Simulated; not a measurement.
# H2Cu2S8, PBEsol: a self-consistent calculation at fixed positions

Program: an electronic-structure code (development build), plane waves with its own PAW datasets. The cell is a known structure type with other elements put in, at an estimated volume. It was generated, and needn't be a real material.

## Input

Lengths are in Å, energies in eV and positions fractional. Keys for the starting density, mixing and convergence are left out.

```yaml
crystal:
  lattice:
    - [5.694445, 0.0, 0.0]
    - [0.884078, 7.008086, 0.0]
    - [-0.254581, -0.151795, 5.899883]
  atoms:
    - { symbol: H, position: [0.02117, 0.17347, 0.25421] }
    - { symbol: H, position: [0.97883, 0.82653, 0.74579] }
    - { symbol: Cu, position: [0.4953, 0.6601, 0.2453] }
    - { symbol: Cu, position: [0.5047, 0.3399, 0.7547] }
    - { symbol: S, position: [0.249, 0.3519, 0.4239] }
    - { symbol: S, position: [0.751, 0.6481, 0.5761] }
    - { symbol: S, position: [0.2162, 0.8811, 0.4276] }
    - { symbol: S, position: [0.7838, 0.1189, 0.5724] }
    - { symbol: S, position: [0.7362, 0.3801, 0.097] }
    - { symbol: S, position: [0.2638, 0.6199, 0.903] }
    - { symbol: S, position: [0.779, 0.9073, 0.0502] }
    - { symbol: S, position: [0.221, 0.0927, 0.9498] }
kpoints:
  mp_grid: { grid: [3, 3, 3], shift: [0.5, 0.5, 0.5] }
magnetization:
  spin_polarized: false
scf:
  occupations: { method: fermi_dirac }
  lower_state_search: "off"
hamiltonian:
  pseudopotentials: { kind: paw }
  xc: pbesol
basis:
  ecutwfc: 420
```

## Result

- Free energy: -20276.5658 eV per cell, -1689.7138 eV per atom (its zero depends on the PAW datasets)
- Energy extrapolated to zero smearing: -20276.3242 eV per cell
- Valence electrons: 88
- k-points at the start of the run: 14
- Spin: not polarised

Electrons near each atom are the smooth valence density's integral over a sphere (radii in Å: H 0.66, Cu 1.40, S 1.32). The spheres may overlap, only waves up to 11 Å⁻¹ are summed, and the values aren't ionic charges.

| Atom | Electrons |
|---|---|
| H 1 | 0.40 |
| H 2 | 0.40 |
| Cu 3 | 18.44 |
| Cu 4 | 18.44 |
| S 5 | 4.88 |
| S 6 | 4.88 |
| S 7 | 4.86 |
| S 8 | 4.86 |
| S 9 | 4.96 |
| S 10 | 4.96 |
| S 11 | 4.77 |
| S 12 | 4.77 |

Long-wave Fourier components of the smooth valence density, as its integral over the cell times exp(-iG·r), in electrons:

| h k l | d, Å | Re | Im |
|---|---|---|---|
| 0 1 0 | 7.006 | -15.9 | 0.00 |
| 0 0 1 | 5.900 | 0.84 | 0.00 |
| 1 0 0 | 5.645 | -30.1 | 0.00 |
| 1 1 0 | 4.689 | 22.3 | 0.00 |
| 0 1 -1 | 4.571 | -24.4 | 0.00 |
| 0 1 1 | 4.457 | 24.2 | 0.00 |
| 1 0 -1 | 4.162 | -0.43 | 0.00 |
| 1 -1 0 | 4.151 | 20.0 | 0.00 |
| 1 0 1 | 4.001 | -2.91 | 0.00 |
| 1 1 -1 | 3.764 | 29.8 | 0.00 |
| 1 1 1 | 3.584 | -25.2 | 0.00 |
| 0 2 0 | 3.503 | -12.3 | 0.00 |
| 1 -1 -1 | 3.417 | -25.3 | 0.00 |
| 1 -1 1 | 3.373 | 24.8 | 0.00 |

This state isn't known to be the ground state.
